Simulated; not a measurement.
# Cr4B4, HSE06: a self-consistent calculation at fixed positions

Program: an electronic-structure code (development build), plane waves with its own PAW datasets. The cell is strained, with displaced atoms. It was generated, and needn't be a real material.

## Input

Lengths are in Å, energies in eV and positions fractional. Keys for the starting density, mixing and convergence are left out.

```yaml
crystal:
  lattice:
    - [3.028992, -0.004062, 0.031428]
    - [1.519871, -3.93733, 0.074226]
    - [-0.062073, 0.087328, -5.925388]
  atoms:
    - { symbol: Cr, position: [0.097492, 0.709463, 0.376941] }
    - { symbol: Cr, position: [0.157462, 0.718554, 0.876707] }
    - { symbol: Cr, position: [0.872597, 0.312806, 0.142281] }
    - { symbol: Cr, position: [0.887337, 0.25725, 0.612144] }
    - { symbol: B, position: [0.419535, 0.104257, 0.378408] }
    - { symbol: B, position: [0.373205, 0.129703, 0.867371] }
    - { symbol: B, position: [0.631024, 0.825016, 0.130463] }
    - { symbol: B, position: [0.527786, 0.921328, 0.647062] }
kpoints:
  mp_grid: { grid: [5, 3, 2], shift: [0, 0, 0] }
magnetization:
  spin_polarized: false
scf:
  occupations: { method: cold, width: 0.0811 }
hamiltonian:
  pseudopotentials: { kind: paw }
  xc: hse06
basis:
  ecutwfc: 420
```

## Result

The hybrid ran on the mesh above. Its free energy and density were then corrected to a 6×5×3 mesh, by adding the change that a PBE run showed between the two meshes.

- Free energy: -14128.5829 eV per cell, -1766.0729 eV per atom (its zero depends on the PAW datasets)
- Valence electrons: 68
- k-points at the start of the run: 16
- Spin: not polarised

Electrons near each atom are the smooth valence density's integral over a sphere (radii in Å: Cr 1.40, B 1.15). The spheres may overlap, only waves up to 11 Å⁻¹ are summed, and the values aren't ionic charges.

| Atom | Electrons |
|---|---|
| Cr 1 | 14.18 |
| Cr 2 | 14.05 |
| Cr 3 | 14.05 |
| Cr 4 | 14.33 |
| B 5 | 3.47 |
| B 6 | 3.50 |
| B 7 | 3.37 |
| B 8 | 3.73 |

Long-wave Fourier components of the smooth valence density, as its integral over the cell times exp(-iG·r), in electrons:

| h k l | d, Å | Re | Im |
|---|---|---|---|
| 0 0 1 | 5.923 | -1.64 | -1.35 |
| 0 1 0 | 3.934 | -4.18 | 0.35 |
| 0 1 -1 | 3.322 | -2.10 | -1.32 |
| 0 1 1 | 3.233 | -2.40 | 6.00 |
| 0 0 2 | 2.961 | -0.69 | 0.39 |
| 1 1 0 | 2.829 | 13.6 | -1.22 |
| 1 0 0 | 2.824 | 21.4 | -0.79 |
| 1 1 -1 | 2.583 | 0.45 | -4.07 |
| 1 0 -1 | 2.558 | -5.84 | 0.61 |
| 1 0 1 | 2.541 | 0.92 | -3.90 |
| 1 1 1 | 2.523 | 0.12 | 1.43 |
| 0 1 -2 | 2.400 | 27.9 | 0.54 |
| 0 1 2 | 2.333 | -26.8 | 0.44 |
| 1 1 -2 | 2.077 | 23.5 | 0.41 |

This state isn't known to be the ground state.
